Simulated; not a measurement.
# Os8Te16, r2SCAN +U: a self-consistent calculation at fixed positions

Program: an electronic-structure code (development build), plane waves with its own PAW datasets. The cell is a slab in vacuum. It was generated, and needn't be a real material.

## Input

Lengths are in Å, energies in eV and positions fractional. Keys for the starting density, mixing and convergence are left out.

```yaml
crystal:
  lattice:
    - [6.226959, 0.0, 0.0]
    - [0.056292, 8.780897, 0.0]
    - [0.0, 0.0, 25.21159014]
  atoms:
    - { symbol: Os, position: [0.012328, 0.188461, 0.39326718] }
    - { symbol: Os, position: [0.987033, 0.682691, 0.56156179] }
    - { symbol: Os, position: [0.46385, 0.936422, 0.47723417] }
    - { symbol: Os, position: [0.47658, 0.428788, 0.66285348] }
    - { symbol: Os, position: [0.474398, 0.442077, 0.4706669] }
    - { symbol: Os, position: [0.515184, 0.940083, 0.64545084] }
    - { symbol: Os, position: [0.986134, 0.710565, 0.38177595] }
    - { symbol: Os, position: [0.986109, 0.172163, 0.57387798] }
    - { symbol: Te, position: [0.396437, 0.66395, 0.36258668] }
    - { symbol: Te, position: [0.379344, 0.184238, 0.51953338] }
    - { symbol: Te, position: [0.078677, 0.587093, 0.47883587] }
    - { symbol: Te, position: [0.117821, 0.033059, 0.6410731] }
    - { symbol: Te, position: [0.935442, 0.420004, 0.33714653] }
    - { symbol: Te, position: [0.843518, 0.906, 0.52478759] }
    - { symbol: Te, position: [0.630306, 0.074711, 0.39548313] }
    - { symbol: Te, position: [0.591735, 0.560355, 0.56178239] }
    - { symbol: Te, position: [0.632162, 0.670203, 0.42782213] }
    - { symbol: Te, position: [0.604989, 0.184653, 0.60765486] }
    - { symbol: Te, position: [0.867005, 0.326247, 0.47156517] }
    - { symbol: Te, position: [0.878162, 0.803126, 0.64227123] }
    - { symbol: Te, position: [0.132649, 0.931526, 0.42811407] }
    - { symbol: Te, position: [0.11235, 0.430385, 0.59949449] }
    - { symbol: Te, position: [0.373962, 0.331475, 0.38817942] }
    - { symbol: Te, position: [0.352285, 0.817226, 0.56404656] }
kpoints:
  mp_grid: { grid: [3, 2, 1], shift: [0.0, 0.0, 0.0] }
magnetization:
  spin_polarized: false
scf:
  occupations: { method: fermi_dirac }
  lower_state_search: "off"
hamiltonian:
  pseudopotentials: { kind: paw }
  xc: r2scan
  hubbard: { projectors: atomic, sites: [{ species: Os, l: d, u_eff: 1.37 }] }
efield:
  axis: 3
  dipole_correction: true
  amplitude: 0.082
basis:
  ecutwfc: 500
```

## Result

- Free energy: -203067.4763 eV per cell, -8461.1448 eV per atom (its zero depends on the PAW datasets)
- Energy extrapolated to zero smearing: -203067.2743 eV per cell
- Valence electrons: 384
- k-points at the start of the run: 4
- Spin: not polarised

Electrons near each atom are the smooth valence density's integral over a sphere (radii in Å: Os 1.40, Te 1.40). The spheres may overlap, only waves up to 11 Å⁻¹ are summed, and the values aren't ionic charges.

| Atom | Electrons |
|---|---|
| Os 1 | 15.25 |
| Os 2 | 15.85 |
| Os 3 | 15.39 |
| Os 4 | 14.52 |
| Os 5 | 15.39 |
| Os 6 | 15.15 |
| Os 7 | 15.07 |
| Os 8 | 15.40 |
| Te 9 | 14.58 |
| Te 10 | 14.38 |
| Te 11 | 14.49 |
| Te 12 | 14.66 |
| Te 13 | 14.16 |
| Te 14 | 14.46 |
| Te 15 | 14.27 |
| Te 16 | 14.25 |
| Te 17 | 14.80 |
| Te 18 | 14.45 |
| Te 19 | 14.32 |
| Te 20 | 14.53 |
| Te 21 | 14.53 |
| Te 22 | 14.32 |
| Te 23 | 14.40 |
| Te 24 | 14.45 |

Eigenvalues of the Hubbard occupation matrices (for one spin):

- Os 1 5d: 0.69 0.76 0.86 0.91 0.92
- Os 2 5d: 0.76 0.80 0.90 0.92 0.92
- Os 3 5d: 0.73 0.75 0.90 0.91 0.92
- Os 4 5d: 0.50 0.54 0.93 0.94 0.96
- Os 5 5d: 0.71 0.74 0.91 0.92 0.93
- Os 6 5d: 0.67 0.72 0.90 0.91 0.92
- Os 7 5d: 0.64 0.73 0.89 0.92 0.93
- Os 8 5d: 0.73 0.74 0.88 0.91 0.92

Long-wave Fourier components of the smooth valence density, as its integral over the cell times exp(-iG·r), in electrons:

| h k l | d, Å | Re | Im |
|---|---|---|---|
| 0 0 1 | 25.212 | -311 | 9.52 |
| 0 0 2 | 12.606 | 142 | -8.93 |
| 0 1 0 | 8.781 | -2.25 | 4.98 |
| 0 0 3 | 8.404 | 16.5 | -1.16 |
| 0 1 1 | 8.292 | -2.45 | 18.4 |
| 0 1 -1 | 8.292 | 1.99 | -29.8 |
| 0 1 2 | 7.205 | 5.73 | -20.4 |
| 0 1 -2 | 7.205 | 0.58 | 34.2 |
| 0 0 4 | 6.303 | -84.6 | 9.98 |
| 1 0 0 | 6.227 | 2.22 | -4.37 |
| 0 1 3 | 6.071 | -1.13 | 0.81 |
| 0 1 -3 | 6.071 | 2.29 | -14.5 |
| 1 0 1 | 6.045 | -2.85 | -7.06 |
| 1 0 -1 | 6.045 | -0.21 | 14.6 |

This state isn't known to be the ground state.
